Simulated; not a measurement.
# Zn2Ni2Cu4, PBE: a self-consistent calculation at fixed positions

Program: an electronic-structure code (development build), plane waves with its own PAW datasets. The cell is strained, with displaced atoms. It was generated, and needn't be a real material.

## Input

Lengths are in Å, energies in eV and positions fractional. Keys for the starting density, mixing and convergence are left out.

```yaml
crystal:
  lattice:
    - [7.270623, -0.066918, 0.030893]
    - [-0.033459, 3.582397, -0.056271]
    - [0.015447, -0.056271, 3.673604]
  atoms:
    - { symbol: Zn, position: [0.321519, 0.562149, 0.008312] }
    - { symbol: Zn, position: [0.749027, 0.609577, 0.048234] }
    - { symbol: Ni, position: [0.049013, 0.068122, 0.93974] }
    - { symbol: Ni, position: [0.558911, 0.996587, 0.990989] }
    - { symbol: Cu, position: [0.000268, 0.397667, 0.459455] }
    - { symbol: Cu, position: [0.544512, 0.455681, 0.50099] }
    - { symbol: Cu, position: [0.206951, 0.971135, 0.470667] }
    - { symbol: Cu, position: [0.751535, 0.006794, 0.474229] }
kpoints:
  mp_grid: { grid: [3, 5, 5], shift: [0.5, 0.5, 0.5] }
magnetization:
  spin_polarized: false
scf:
  occupations: { method: fermi_dirac }
  lower_state_search: "off"
hamiltonian:
  pseudopotentials: { kind: paw }
  xc: pbe
basis:
  ecutwfc: 420
```

## Result

- Free energy: -44814.5146 eV per cell, -5601.8143 eV per atom (its zero depends on the PAW datasets)
- Energy extrapolated to zero smearing: -44814.4718 eV per cell
- Valence electrons: 136
- k-points at the start of the run: 38
- Spin: not polarised

Electrons near each atom are the smooth valence density's integral over a sphere (radii in Å: Zn 1.40, Ni 1.38, Cu 1.40). The spheres may overlap, only waves up to 11 Å⁻¹ are summed, and the values aren't ionic charges.

| Atom | Electrons |
|---|---|
| Zn 1 | 11.54 |
| Zn 2 | 12.30 |
| Ni 3 | 18.05 |
| Ni 4 | 18.29 |
| Cu 5 | 19.08 |
| Cu 6 | 19.01 |
| Cu 7 | 19.11 |
| Cu 8 | 19.32 |

Long-wave Fourier components of the smooth valence density, as the integral over the cell of the density times exp(-iG·r), in electrons:

| h k l | d, Å | Re | Im |
|---|---|---|---|
| 1 0 0 | 7.269 | 1.14 | 7.71 |
| 0 0 1 | 3.672 | -15.3 | -6.28 |
| 2 0 0 | 3.635 | 7.80 | -27.6 |
| 0 1 0 | 3.581 | 16.0 | -7.93 |
| 1 0 1 | 3.288 | -5.48 | -3.33 |
| 1 0 -1 | 3.267 | -12.0 | -2.95 |
| 1 -1 0 | 3.236 | 8.69 | 10.3 |
| 1 1 0 | 3.189 | 8.46 | -13.1 |
| 0 1 -1 | 2.604 | 5.59 | 7.70 |
| 2 0 1 | 2.594 | 9.09 | 12.4 |
| 2 -1 0 | 2.575 | -11.9 | 3.27 |
| 2 0 -1 | 2.573 | 4.56 | -3.36 |
| 2 1 0 | 2.528 | -23.2 | -43.2 |
| 0 1 1 | 2.525 | 9.21 | 17.6 |

This state isn't known to be the ground state. Spin polarisation was switched off, and a magnetic state may lie much lower.
